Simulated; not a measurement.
# SmCuGa3, r2SCAN +U: a self-consistent calculation at fixed positions

Program: an electronic-structure code (development build), plane waves with its own PAW datasets. The cell is strained, with displaced atoms. It was generated, and needn't be a real material.

## Input

Lengths are in Å, energies in eV and positions fractional. Keys for the starting density, mixing and convergence are left out.

```yaml
crystal:
  lattice:
    - [-0.00313, 4.163698, 0.038039]
    - [4.268125, -0.00313, -0.019708]
    - [2.157601, 2.031834, -5.355401]
  atoms:
    - { symbol: Sm, position: [0.154247, 0.154466, 0.709138] }
    - { symbol: Cu, position: [0.542711, 0.504287, 0.962812] }
    - { symbol: Ga, position: [0.903803, 0.387869, 0.198288] }
    - { symbol: Ga, position: [0.427068, 0.901087, 0.184001] }
    - { symbol: Ga, position: [0.774467, 0.737917, 0.507307] }
kpoints:
  mp_grid: { grid: [5, 5, 4], shift: [0.0, 0.5, 0.0] }
magnetization:
  spin_polarized: false
scf:
  occupations: { method: methfessel_paxton, width: 0.0873 }
hamiltonian:
  pseudopotentials: { kind: paw }
  xc: r2scan
  hubbard:
    projectors: all-electron-ortho-atomic
    sites: [{ species: Ga, l: d, u_eff: 2.8 }]
basis:
  ecutwfc: 500
```

## Result

- Free energy: -26257.6079 eV per cell, -5251.5216 eV per atom (its zero depends on the PAW datasets)
- Energy extrapolated to zero smearing: -26257.6111 eV per cell
- Valence electrons: 74
- k-points at the start of the run: 51
- Spin: not polarised

Electrons near each atom are the smooth valence density's integral over a sphere (radii in Å: Sm 1.40, Cu 1.40, Ga 1.40). The spheres may overlap, only waves up to 11 Å⁻¹ are summed, and the values aren't ionic charges.

| Atom | Electrons |
|---|---|
| Sm 1 | 13.64 |
| Cu 2 | 18.83 |
| Ga 3 | 12.12 |
| Ga 4 | 12.10 |
| Ga 5 | 12.20 |

Eigenvalues of the Hubbard occupation matrices (for one spin):

- Ga 3 3d: 1.00 1.00 1.00 1.00 1.00
- Ga 4 3d: 1.00 1.00 1.00 1.00 1.00
- Ga 5 3d: 1.00 1.00 1.00 1.00 1.00

Long-wave Fourier components of the smooth valence density, as its integral over the cell times exp(-iG·r), in electrons:

| h k l | d, Å | Re | Im |
|---|---|---|---|
| 0 0 1 | 5.364 | 10.5 | -4.31 |
| 0 1 1 | 3.978 | -8.42 | -5.48 |
| 0 1 0 | 3.953 | -10.4 | 1.18 |
| 1 0 0 | 3.905 | -8.68 | 6.96 |
| 1 0 1 | 3.858 | -10.8 | -1.01 |
| 1 -1 0 | 2.982 | 13.5 | -3.15 |
| 1 1 1 | 2.978 | 13.9 | -2.86 |
| 0 1 2 | 2.754 | -18.8 | 6.09 |
| 1 0 -1 | 2.737 | -22.6 | -4.88 |
| 0 1 -1 | 2.728 | -18.4 | -7.21 |
| 1 0 2 | 2.689 | -18.7 | 9.06 |
| 0 0 2 | 2.682 | 1.61 | -9.77 |
| 1 -1 -1 | 2.628 | -6.13 | -26.7 |
| 1 1 0 | 2.611 | -4.17 | -25.8 |

A later search on this cell and these settings reached a state 1.5 meV per atom lower, so the state above isn't the ground state.
